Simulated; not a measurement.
# Br4Sm2I2Pd, r2SCAN +U: a self-consistent calculation at fixed positions

Program: an electronic-structure code (development build), plane waves with its own PAW datasets. The cell is a slab in vacuum. It was generated, and needn't be a real material.

## Input

Lengths are in Å, energies in eV and positions fractional. Keys for the starting density, mixing and convergence are left out.

```yaml
crystal:
  lattice:
    - [7.136131, 0.0, 0.0]
    - [-2.587622, 6.597918, 0.0]
    - [0.0, 0.0, 21.00435479]
  atoms:
    - { symbol: Br, position: [0.517755, 0.869952, 0.55775685] }
    - { symbol: Br, position: [0.345315, 0.066926, 0.43404061] }
    - { symbol: Br, position: [0.909725, 0.655611, 0.43037678] }
    - { symbol: Br, position: [0.096129, 0.437129, 0.55250174] }
    - { symbol: Sm, position: [0.875108, 0.141383, 0.42694222] }
    - { symbol: Sm, position: [0.588133, 0.374034, 0.56586002] }
    - { symbol: I, position: [0.044504, 0.932471, 0.59532201] }
    - { symbol: I, position: [0.418606, 0.552033, 0.40467799] }
    - { symbol: Pd, position: [0.22125, 0.795509, 0.48947224] }
kpoints:
  mp_grid: { grid: [3, 3, 1], shift: [0.0, 0.0, 0.0] }
magnetization:
  spin_polarized: false
scf:
  occupations: { method: fermi_dirac, width: 0.0998 }
hamiltonian:
  pseudopotentials: { kind: paw }
  xc: r2scan
  hubbard:
    projectors: all-electron-ortho-atomic
    sites: [{ species: Sm, l: f, u_eff: 3.52 }]
efield:
  axis: 3
  dipole_correction: true
basis:
  ecutwfc: 500
```

## Result

- Free energy: -49726.6070 eV per cell, -5525.1786 eV per atom (its zero depends on the PAW datasets)
- Energy extrapolated to zero smearing: -49726.5773 eV per cell
- Valence electrons: 112
- k-points at the start of the run: 5
- Spin: not polarised

Electrons near each atom are the smooth valence density's integral over a sphere (radii in Å: Br 1.40, Sm 1.40, I 1.40, Pd 1.40). The spheres may overlap, only waves up to 11 Å⁻¹ are summed, and the values aren't ionic charges.

| Atom | Electrons |
|---|---|
| Br 1 | 6.12 |
| Br 2 | 6.40 |
| Br 3 | 6.14 |
| Br 4 | 6.07 |
| Sm 5 | 13.61 |
| Sm 6 | 13.60 |
| I 7 | 15.11 |
| I 8 | 15.09 |
| Pd 9 | 17.61 |

Eigenvalues of the Hubbard occupation matrices (for one spin):

- Sm 5 4f: 0.00 0.00 0.00 0.00 0.99 1.00 1.00
- Sm 6 4f: 0.00 0.00 0.00 0.00 0.99 1.00 1.00

Long-wave Fourier components of the smooth valence density, as its integral over the cell times exp(-iG·r), in electrons:

| h k l | d, Å | Re | Im |
|---|---|---|---|
| 0 0 1 | 21.004 | -99.4 | -2.82 |
| 0 0 2 | 10.502 | 66.8 | 4.61 |
| 0 0 3 | 7.002 | -25.9 | -4.85 |
| 1 0 0 | 6.644 | 3.11 | -15.7 |
| 0 1 0 | 6.598 | 3.77 | 11.5 |
| 1 0 1 | 6.334 | -4.06 | 20.4 |
| 1 0 -1 | 6.334 | -1.40 | 9.03 |
| 0 1 1 | 6.295 | -3.81 | -3.60 |
| 0 1 -1 | 6.295 | -3.44 | -18.0 |
| 1 -1 0 | 5.875 | 0.94 | -7.33 |
| 1 -1 1 | 5.658 | 16.1 | 8.96 |
| 1 -1 -1 | 5.658 | -11.5 | 5.61 |
| 1 0 2 | 5.614 | 4.13 | -19.8 |
| 1 0 -2 | 5.614 | -0.53 | -4.94 |

This state isn't known to be the ground state.
